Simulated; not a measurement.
# O6NiMoSr2, PBE: a self-consistent calculation at fixed positions

Program: an electronic-structure code (development build), plane waves with its own PAW datasets. The cell is disordered. It was generated, and needn't be a real material.

## Input

Lengths are in Å, energies in eV and positions fractional. Keys for the starting density, mixing and convergence are left out.

```yaml
crystal:
  lattice:
    - [4.315769, -0.090305, -0.351741]
    - [0.611094, 5.18707, -0.656771]
    - [-0.190199, 0.505269, 5.542062]
  atoms:
    - { symbol: O, position: [0.760939, 0.801915, 0.14776] }
    - { symbol: O, position: [0.140573, 0.973553, 0.419165] }
    - { symbol: Ni, position: [0.54752, 0.140482, 0.406018] }
    - { symbol: Mo, position: [0.011258, 0.38065, 0.352997] }
    - { symbol: Sr, position: [0.871435, 0.780299, 0.717425] }
    - { symbol: Sr, position: [0.449624, 0.45048, 0.99849] }
    - { symbol: O, position: [0.061887, 0.234547, 0.72287] }
    - { symbol: O, position: [0.410091, 0.076149, 0.731445] }
    - { symbol: O, position: [0.92226, 0.160502, 0.974144] }
    - { symbol: O, position: [0.136082, 0.835866, 0.132557] }
kpoints:
  mp_grid: { grid: [4, 4, 3], shift: [0.5, 0.0, 0.0] }
magnetization:
  spin_polarized: false
scf:
  occupations: { method: fermi_dirac }
  lower_state_search: "off"
hamiltonian:
  pseudopotentials: { kind: paw }
  xc: pbe
basis:
  ecutwfc: 420
```

## Result

- Free energy: -21272.7398 eV per cell, -2127.2740 eV per atom (its zero depends on the PAW datasets)
- Energy extrapolated to zero smearing: -21272.6025 eV per cell
- Valence electrons: 88
- k-points at the start of the run: 24
- Spin: not polarised

Electrons near each atom are the smooth valence density's integral over a sphere (radii in Å: O 0.95, Ni 1.38, Mo 1.40, Sr 1.40). The spheres may overlap, only waves up to 11 Å⁻¹ are summed, and the values aren't ionic charges.

| Atom | Electrons |
|---|---|
| O 1 | 5.49 |
| O 2 | 5.52 |
| Ni 3 | 17.73 |
| Mo 4 | 12.61 |
| Sr 5 | 8.26 |
| Sr 6 | 8.33 |
| O 7 | 5.56 |
| O 8 | 5.59 |
| O 9 | 5.53 |
| O 10 | 5.47 |

Long-wave Fourier components of the smooth valence density, as its integral over the cell times exp(-iG·r), in electrons:

| h k l | d, Å | Re | Im |
|---|---|---|---|
| 0 0 1 | 5.528 | -8.37 | -10.2 |
| 0 1 0 | 5.233 | 14.6 | -17.2 |
| 1 0 0 | 4.279 | 5.32 | 1.66 |
| 0 1 -1 | 3.852 | -6.74 | 11.2 |
| 0 1 1 | 3.751 | -11.2 | 13.5 |
| 1 0 -1 | 3.586 | 2.30 | -0.63 |
| 1 1 0 | 3.491 | -9.16 | 7.86 |
| 1 0 1 | 3.212 | 5.43 | 2.22 |
| 1 -1 0 | 3.159 | -2.80 | -6.88 |
| 1 1 -1 | 3.111 | 10.1 | -1.36 |
| 1 -1 -1 | 2.826 | 17.6 | -1.50 |
| 1 1 1 | 2.815 | 18.0 | -4.50 |
| 0 0 2 | 2.764 | 0.33 | 11.8 |
| 1 -1 1 | 2.666 | 12.8 | 17.8 |

This state isn't known to be the ground state.
